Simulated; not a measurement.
# Tb2Mg4, PBEsol: a self-consistent calculation at fixed positions

Program: an electronic-structure code (development build), plane waves with its own PAW datasets. The cell is a known structure type with other elements put in, at an estimated volume. It was generated, and needn't be a real material.

## Input

Lengths are in Å, energies in eV and positions fractional. Keys for the starting density, mixing and convergence are left out.

```yaml
crystal:
  lattice:
    - [0.0, 3.840904, 3.840904]
    - [3.840904, 0.0, 3.840904]
    - [3.840904, 3.840904, 0.0]
  atoms:
    - { symbol: Tb, position: [0.0, 0.0, 0.0] }
    - { symbol: Tb, position: [0.25, 0.25, 0.25] }
    - { symbol: Mg, position: [0.625, 0.625, 0.625] }
    - { symbol: Mg, position: [0.125, 0.625, 0.625] }
    - { symbol: Mg, position: [0.625, 0.625, 0.125] }
    - { symbol: Mg, position: [0.625, 0.125, 0.625] }
kpoints:
  mp_grid: { grid: [4, 4, 4], shift: [0.0, 0.0, 0.0] }
magnetization:
  spin_polarized: false
scf:
  occupations: { method: gaussian, width: 0.1572 }
  lower_state_search: "off"
hamiltonian:
  pseudopotentials: { kind: paw }
  xc: pbesol
basis:
  ecutwfc: 420
```

## Result

- Free energy: -27310.8706 eV per cell, -4551.8118 eV per atom (its zero depends on the PAW datasets)
- Energy extrapolated to zero smearing: -27310.4915 eV per cell
- Valence electrons: 78
- k-points at the start of the run: 8
- Spin: not polarised

Electrons near each atom are the smooth valence density's integral over a sphere (radii in Å: Tb 1.40, Mg 1.40). The spheres may overlap, only waves up to 11 Å⁻¹ are summed, and the values aren't ionic charges.

| Atom | Electrons |
|---|---|
| Tb 1 | 17.05 |
| Tb 2 | 17.05 |
| Mg 3 | 9.36 |
| Mg 4 | 9.36 |
| Mg 5 | 9.36 |
| Mg 6 | 9.36 |

Long-wave Fourier components of the smooth valence density, as the integral over the cell of the density times exp(-iG·r), in electrons:

| h k l | d, Å | Re | Im |
|---|---|---|---|
| 1 1 1 | 4.435 | 3.00 | 3.00 |
| 0 0 1 | 4.435 | 3.00 | -3.00 |
| 0 1 0 | 4.435 | 3.00 | -3.00 |
| 1 0 0 | 4.435 | 3.00 | -3.00 |
| 1 1 2 | 2.716 | 21.4 | 0.00 |
| 1 2 1 | 2.716 | 21.4 | 0.00 |
| 1 -1 0 | 2.716 | 21.4 | 0.00 |
| 2 1 1 | 2.716 | 21.4 | 0.00 |
| 0 1 -1 | 2.716 | 21.4 | 0.00 |
| 1 0 -1 | 2.716 | 21.4 | 0.00 |
| 0 1 2 | 2.316 | 18.1 | 18.1 |
| 0 2 1 | 2.316 | 18.1 | 18.1 |
| 1 0 2 | 2.316 | 18.1 | 18.1 |
| 1 2 0 | 2.316 | 18.1 | 18.1 |

This state isn't known to be the ground state. Spin polarisation was switched off, and a magnetic state may lie much lower.
